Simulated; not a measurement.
# TlSb3B, HSE06: a self-consistent calculation at fixed positions

Program: an electronic-structure code (development build), plane waves with its own PAW datasets. The cell is a known structure type with other elements put in, at an estimated volume. It was generated, and needn't be a real material.

## Input

Lengths are in Å, energies in eV and positions fractional. Keys for the starting density, mixing and convergence are left out.

```yaml
crystal:
  lattice:
    - [4.910962, 0.0, 0.0]
    - [0.0, 4.910962, 0.0]
    - [0.0, 0.0, 4.910962]
  atoms:
    - { symbol: Tl, position: [0.0, 0.0, 0.0] }
    - { symbol: Sb, position: [0.0, 0.5, 0.5] }
    - { symbol: Sb, position: [0.5, 0.0, 0.5] }
    - { symbol: Sb, position: [0.5, 0.5, 0.0] }
    - { symbol: B, position: [0.5, 0.5, 0.5] }
kpoints:
  mp_grid: { grid: [2, 2, 2], shift: [0, 0, 0] }
magnetization:
  spin_polarized: false
scf:
  occupations: { method: fermi_dirac, width: 0.0102 }
hamiltonian:
  pseudopotentials: { kind: paw }
  xc: hse06
basis:
  ecutwfc: 420
```

## Result

The hybrid ran on the mesh above. Its free energy and density were then corrected to a 4×4×4 mesh, by adding the change that a PBE run showed between the two meshes.

- Free energy: -31065.8273 eV per cell, -6213.1655 eV per atom (its zero depends on the PAW datasets)
- Valence electrons: 61
- k-points at the start of the run: 4
- Spin: not polarised

Electrons near each atom are the smooth valence density's integral over a sphere (radii in Å: Tl 1.40, Sb 1.40, B 1.15). The spheres may overlap, only waves up to 11 Å⁻¹ are summed, and the values aren't ionic charges.

| Atom | Electrons |
|---|---|
| Tl 1 | 11.22 |
| Sb 2 | 13.00 |
| Sb 3 | 13.00 |
| Sb 4 | 13.00 |
| B 5 | 2.59 |

Long-wave Fourier components of the smooth valence density, as its integral over the cell times exp(-iG·r), in electrons:

| h k l | d, Å | Re | Im |
|---|---|---|---|
| 0 0 1 | 4.911 | -4.14 | 0.00 |
| 0 1 0 | 4.911 | -4.14 | 0.00 |
| 1 0 0 | 4.911 | -4.14 | 0.00 |
| 0 1 1 | 3.473 | -0.30 | 0.00 |
| 0 1 -1 | 3.473 | -0.30 | 0.00 |
| 1 0 1 | 3.473 | -0.30 | 0.00 |
| 1 0 -1 | 3.473 | -0.30 | 0.00 |
| 1 1 0 | 3.473 | -0.30 | 0.00 |
| 1 -1 0 | 3.473 | -0.30 | 0.00 |
| 1 1 1 | 2.835 | 30.5 | 0.00 |
| 1 1 -1 | 2.835 | 30.5 | 0.00 |
| 1 -1 1 | 2.835 | 30.5 | 0.00 |
| 1 -1 -1 | 2.835 | 30.5 | 0.00 |
| 0 0 2 | 2.455 | 28.2 | 0.00 |

This state isn't known to be the ground state.
